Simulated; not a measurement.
# H6Cs2Be2, PBE: a self-consistent calculation at fixed positions

Program: an electronic-structure code (development build), plane waves with its own PAW datasets. The cell is strained, with displaced atoms. It was generated, and needn't be a real material.

## Input

Lengths are in Å, energies in eV and positions fractional. Keys for the starting density, mixing and convergence are left out.

```yaml
crystal:
  lattice:
    - [5.178939, 0.034, -0.089977]
    - [0.039596, 5.732757, 0.26929]
    - [-2.591053, 0.322396, 7.371127]
  atoms:
    - { symbol: H, position: [0.898513, 0.267378, 0.656652] }
    - { symbol: H, position: [0.058546, 0.771874, 0.367576] }
    - { symbol: Cs, position: [0.194026, 0.75844, 0.769154] }
    - { symbol: Cs, position: [0.805168, 0.256603, 0.246177] }
    - { symbol: H, position: [0.671634, 0.448583, 0.823159] }
    - { symbol: H, position: [0.292227, 0.937581, 0.156033] }
    - { symbol: H, position: [0.30125, 0.567219, 0.168358] }
    - { symbol: H, position: [0.703968, 0.06119, 0.834467] }
    - { symbol: Be, position: [0.752312, 0.239956, 0.772037] }
    - { symbol: Be, position: [0.261718, 0.770726, 0.237146] }
kpoints:
  mp_grid: { grid: [4, 3, 3], shift: [0.0, 0.5, 0.0] }
magnetization:
  spin_polarized: false
scf:
  occupations: { method: fermi_dirac }
  lower_state_search: "off"
hamiltonian:
  pseudopotentials: { kind: paw }
  xc: pbe
basis:
  ecutwfc: 420
```

## Result

- Free energy: -11622.1081 eV per cell, -1162.2108 eV per atom (its zero depends on the PAW datasets)
- Energy extrapolated to zero smearing: -11622.1081 eV per cell
- Valence electrons: 28
- k-points at the start of the run: 19
- Spin: not polarised

Electrons near each atom are the smooth valence density's integral over a sphere (radii in Å: H 0.66, Cs 1.40, Be 1.31). The spheres may overlap, only waves up to 11 Å⁻¹ are summed, and the values aren't ionic charges.

| Atom | Electrons |
|---|---|
| H 1 | 0.71 |
| H 2 | 0.62 |
| Cs 3 | 6.69 |
| Cs 4 | 6.68 |
| H 5 | 0.70 |
| H 6 | 0.81 |
| H 7 | 0.71 |
| H 8 | 0.80 |
| Be 9 | 2.58 |
| Be 10 | 2.34 |

Long-wave Fourier components of the smooth valence density, as its integral over the cell times exp(-iG·r), in electrons:

| h k l | d, Å | Re | Im |
|---|---|---|---|
| 0 0 1 | 7.301 | 2.23 | 0.14 |
| 0 1 0 | 5.714 | 0.33 | 0.07 |
| 1 0 -1 | 4.909 | -5.78 | -0.55 |
| 1 0 0 | 4.852 | 4.28 | 0.20 |
| 0 1 1 | 4.718 | -5.76 | 0.68 |
| 0 1 -1 | 4.309 | 5.51 | 0.22 |
| 1 1 0 | 3.783 | 12.5 | -0.42 |
| 1 -1 -1 | 3.757 | -2.88 | 0.06 |
| 1 1 -1 | 3.691 | 3.08 | -0.22 |
| 0 0 2 | 3.650 | -12.3 | 0.81 |
| 1 -1 0 | 3.620 | -11.3 | -0.63 |
| 1 0 -2 | 3.580 | -1.05 | -0.76 |
| 1 0 1 | 3.514 | 0.63 | -0.61 |
| 0 1 2 | 3.215 | -1.07 | 0.60 |

This state isn't known to be the ground state.
